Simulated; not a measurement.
# C23, PBE: a self-consistent calculation at fixed positions

Program: an electronic-structure code (development build), plane waves with its own PAW datasets. The cell is a crystal's, with a point defect. It was generated, and needn't be a real material.

## Input

Lengths are in Å, energies in eV and positions fractional. Keys for the starting density, mixing and convergence are left out.

```yaml
crystal:
  lattice:
    - [0.0, 3.53619526, 3.53619526]
    - [3.53619526, 0.0, 3.53619526]
    - [5.30429289, 5.30429289, 0.0]
  atoms:
    - { symbol: C, position: [0.0, 0.0, 0.333333333] }
    - { symbol: C, position: [0.0, 0.0, 0.666666667] }
    - { symbol: C, position: [0.0, 0.5, 0.0] }
    - { symbol: C, position: [0.0, 0.5, 0.333333333] }
    - { symbol: C, position: [0.0, 0.5, 0.666666667] }
    - { symbol: C, position: [0.5, 0.0, 0.0] }
    - { symbol: C, position: [0.5, 0.0, 0.333333333] }
    - { symbol: C, position: [0.5, 0.0, 0.666666667] }
    - { symbol: C, position: [0.5, 0.5, 0.0] }
    - { symbol: C, position: [0.5, 0.5, 0.333333333] }
    - { symbol: C, position: [0.5, 0.5, 0.666666667] }
    - { symbol: C, position: [0.125206613, 0.125206613, 0.083471076], spin: 0.75 }
    - { symbol: C, position: [0.125, 0.125, 0.416666667] }
    - { symbol: C, position: [0.125206613, 0.125206613, 0.749586773], spin: 0.75 }
    - { symbol: C, position: [0.125206613, 0.62438016, 0.083471076], spin: 0.75 }
    - { symbol: C, position: [0.125, 0.625, 0.416666667] }
    - { symbol: C, position: [0.125, 0.625, 0.75] }
    - { symbol: C, position: [0.62438016, 0.125206613, 0.083471076], spin: 0.75 }
    - { symbol: C, position: [0.625, 0.125, 0.416666667] }
    - { symbol: C, position: [0.625, 0.125, 0.75] }
    - { symbol: C, position: [0.625, 0.625, 0.083333333] }
    - { symbol: C, position: [0.625, 0.625, 0.416666667] }
    - { symbol: C, position: [0.625, 0.625, 0.75] }
kpoints:
  mp_grid: { grid: [5, 5, 3], shift: [0.5, 0.5, 0.0] }
magnetization:
  spin_polarized: true
scf:
  occupations: { method: fermi_dirac }
hamiltonian:
  pseudopotentials: { kind: paw }
  xc: pbe
basis:
  ecutwfc: 420
total_charge: -1
```

## Result

- Free energy: -5747.8270 eV per cell, -249.9055 eV per atom (its zero depends on the PAW datasets)
- Energy extrapolated to zero smearing: -5747.7884 eV per cell
- Valence electrons: 93
- k-points at the start of the run: 24
- Spin: collinear
- Total spin moment of the cell: about 0.9 μB

Electrons near each atom are the smooth valence density's integral over a sphere (radii in Å: C 1.06). The spheres may overlap, only waves up to 11 Å⁻¹ are summed, and the values aren't ionic charges. The spin moments are the program's own, from other spheres that don't overlap.

| Atom | Electrons | Spin moment, μB |
|---|---|---|
| C 1 | 4.80 | 0.01 |
| C 2 | 4.81 | 0.00 |
| C 3 | 4.78 | 0.00 |
| C 4 | 4.80 | 0.00 |
| C 5 | 4.80 | 0.00 |
| C 6 | 4.78 | 0.00 |
| C 7 | 4.80 | 0.00 |
| C 8 | 4.80 | 0.00 |
| C 9 | 4.78 | 0.00 |
| C 10 | 4.80 | 0.00 |
| C 11 | 4.81 | 0.00 |
| C 12 | 4.44 | 0.04 |
| C 13 | 4.80 | 0.02 |
| C 14 | 4.46 | 0.24 |
| C 15 | 4.44 | 0.05 |
| C 16 | 4.80 | 0.01 |
| C 17 | 4.80 | 0.01 |
| C 18 | 4.44 | 0.05 |
| C 19 | 4.80 | 0.01 |
| C 20 | 4.80 | 0.01 |
| C 21 | 4.79 | 0.01 |
| C 22 | 4.80 | 0.00 |
| C 23 | 4.80 | 0.01 |

Long-wave Fourier components of the smooth valence density, as its integral over the cell times exp(-iG·r), in electrons:

| h k l | d, Å | Re | Im |
|---|---|---|---|
| 0 0 1 | 6.125 | -3.31 | 0.02 |
| 1 1 1 | 4.331 | -2.89 | 0.03 |
| 0 1 0 | 4.083 | -2.77 | -0.06 |
| 0 1 1 | 4.083 | -2.83 | 0.01 |
| 1 0 0 | 4.083 | -2.77 | -0.06 |
| 1 0 1 | 4.083 | -2.83 | 0.01 |
| 1 1 0 | 3.536 | -2.60 | -0.02 |
| 1 1 2 | 3.536 | -2.54 | 0.06 |
| 0 0 2 | 3.062 | -2.26 | -0.05 |
| 0 1 -1 | 2.971 | -2.20 | -0.02 |
| 1 0 -1 | 2.971 | -2.20 | -0.02 |
| 0 1 2 | 2.971 | -2.25 | 0.02 |
| 1 0 2 | 2.971 | -2.25 | 0.02 |
| 1 1 3 | 2.501 | -1.78 | 0.01 |

This state isn't known to be the ground state.
